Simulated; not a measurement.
# Pt3Ce3Mg3, PBE: a self-consistent calculation at fixed positions

Program: an electronic-structure code (development build), plane waves with its own PAW datasets. The cell is strained, with displaced atoms. It was generated, and needn't be a real material.

## Input

Lengths are in Å, energies in eV and positions fractional. Keys for the starting density, mixing and convergence are left out.

```yaml
crystal:
  lattice:
    - [7.493776, -0.053832, 0.036114]
    - [-3.793508, 6.493334, 0.07562]
    - [0.019794, 0.059287, 4.164094]
  atoms:
    - { symbol: Pt, position: [0.994498, 0.989085, 0.00296] }
    - { symbol: Ce, position: [0.425054, 0.996995, 0.028818] }
    - { symbol: Ce, position: [0.580615, 0.589587, 0.970521] }
    - { symbol: Ce, position: [0.002125, 0.414499, 0.04305] }
    - { symbol: Mg, position: [0.754321, 0.990681, 0.505984] }
    - { symbol: Mg, position: [0.249148, 0.253587, 0.514567] }
    - { symbol: Mg, position: [0.012447, 0.781291, 0.513627] }
    - { symbol: Pt, position: [0.674472, 0.336362, 0.500813] }
    - { symbol: Pt, position: [0.335783, 0.665239, 0.501964] }
kpoints:
  mp_grid: { grid: [3, 3, 4], shift: [0.0, 0.0, 0.5] }
magnetization:
  spin_polarized: true
scf:
  occupations: { method: fermi_dirac }
hamiltonian:
  pseudopotentials: { kind: paw }
  xc: pbe
basis:
  ecutwfc: 420
```

## Result

- Free energy: -63074.7108 eV per cell, -7008.3012 eV per atom (its zero depends on the PAW datasets)
- Energy extrapolated to zero smearing: -63074.3736 eV per cell
- Valence electrons: 120
- k-points at the start of the run: 18
- Spin: collinear
- Total spin moment of the cell: about 2.3 μB

Electrons near each atom are the smooth valence density's integral over a sphere (radii in Å: Pt 1.40, Ce 1.40, Mg 1.40). The spheres may overlap, only waves up to 11 Å⁻¹ are summed, and the values aren't ionic charges. The spin moments are the program's own, from other spheres that don't overlap.

| Atom | Electrons | Spin moment, μB |
|---|---|---|
| Pt 1 | 17.03 | 0.00 |
| Ce 2 | 9.35 | 0.63 |
| Ce 3 | 9.37 | 0.60 |
| Ce 4 | 9.35 | 0.62 |
| Mg 5 | 9.13 | 0.01 |
| Mg 6 | 9.08 | 0.01 |
| Mg 7 | 9.13 | 0.01 |
| Pt 8 | 16.98 | -0.01 |
| Pt 9 | 17.04 | -0.01 |

Long-wave Fourier components of the smooth valence density, as its integral over the cell times exp(-iG·r), in electrons:

| h k l | d, Å | Re | Im |
|---|---|---|---|
| 1 -1 0 | 6.524 | 3.68 | 1.55 |
| 0 1 0 | 6.464 | 3.51 | 1.94 |
| 1 0 0 | 6.442 | 2.54 | 0.53 |
| 0 0 1 | 4.163 | -17.4 | -0.14 |
| 1 -2 0 | 3.759 | 24.2 | -0.68 |
| 2 -1 0 | 3.747 | 24.5 | -5.21 |
| 1 1 0 | 3.712 | 24.8 | 4.33 |
| 0 1 1 | 3.547 | 11.0 | 0.24 |
| 1 0 1 | 3.533 | 11.8 | -0.51 |
| 1 -1 -1 | 3.519 | 11.1 | -4.06 |
| 1 -1 1 | 3.500 | 12.1 | 3.50 |
| 1 0 -1 | 3.460 | 12.5 | 1.88 |
| 0 1 -1 | 3.455 | 13.5 | 1.30 |
| 2 -2 0 | 3.262 | 3.83 | -0.20 |

This state isn't known to be the ground state. An open f shell has many self-consistent states, and a run often ends in a higher one.
